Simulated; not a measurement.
# Ba2CuBrO2, r2SCAN: a self-consistent calculation at fixed positions

Program: an electronic-structure code (development build), plane waves with its own PAW datasets. The cell is strained, with displaced atoms. It was generated, and needn't be a real material.

## Input

Lengths are in Å, energies in eV and positions fractional. Keys for the starting density, mixing and convergence are left out.

```yaml
crystal:
  lattice:
    - [4.140039, 0.003257, 0.026042]
    - [-2.067199, 3.698706, -0.041882]
    - [-2.009429, 1.155483, 9.767823]
  atoms:
    - { symbol: Ba, position: [0.782698, 0.259478, 0.249952] }
    - { symbol: Ba, position: [0.218588, 0.739722, 0.750348] }
    - { symbol: Cu, position: [0.517078, 0.492593, 0.497626] }
    - { symbol: Br, position: [0.991786, 0.007256, 0.002281] }
    - { symbol: O, position: [0.399225, 0.529734, 0.313018] }
    - { symbol: O, position: [0.557806, 0.472645, 0.688676] }
kpoints:
  mp_grid: { grid: [5, 5, 2], shift: [0.0, 0.0, 0.5] }
magnetization:
  spin_polarized: true
  magnetic_field: 42.08
scf:
  occupations: { method: fermi_dirac }
hamiltonian:
  pseudopotentials: { kind: paw }
  xc: r2scan
basis:
  ecutwfc: 500
```

## Result

- Free energy: -22497.9636 eV per cell, -3749.6606 eV per atom (its zero depends on the PAW datasets)
- Energy extrapolated to zero smearing: -22497.9636 eV per cell
- Valence electrons: 58
- k-points at the start of the run: 25
- Spin: collinear, with every site's spin moment under 0.01 μB

Electrons near each atom are the smooth valence density's integral over a sphere (radii in Å: Ba 1.40, Cu 1.40, Br 1.40, O 0.95). The spheres may overlap, only waves up to 11 Å⁻¹ are summed, and the values aren't ionic charges.

| Atom | Electrons |
|---|---|
| Ba 1 | 7.48 |
| Ba 2 | 7.45 |
| Cu 3 | 18.98 |
| Br 4 | 6.15 |
| O 5 | 5.74 |
| O 6 | 5.70 |

Long-wave Fourier components of the smooth valence density, as its integral over the cell times exp(-iG·r), in electrons:

| h k l | d, Å | Re | Im |
|---|---|---|---|
| 0 0 1 | 9.789 | -16.4 | -0.34 |
| 0 0 2 | 4.894 | 1.43 | 0.46 |
| 0 1 0 | 3.678 | -22.4 | -0.85 |
| 1 0 0 | 3.590 | -18.7 | 0.67 |
| 1 -1 -1 | 3.575 | -21.6 | 1.74 |
| 0 1 1 | 3.575 | 15.7 | 0.64 |
| 1 -1 0 | 3.521 | 17.9 | -0.87 |
| 1 0 -1 | 3.508 | 18.1 | -0.55 |
| 0 1 -1 | 3.325 | 28.9 | 0.40 |
| 0 0 3 | 3.263 | -2.80 | -0.97 |
| 1 0 1 | 3.248 | 25.0 | -1.42 |
| 1 -1 -2 | 3.216 | 24.7 | -2.50 |
| 0 1 2 | 3.109 | -5.82 | -1.45 |
| 1 -1 1 | 3.101 | -7.85 | 2.67 |

This state isn't known to be the ground state.
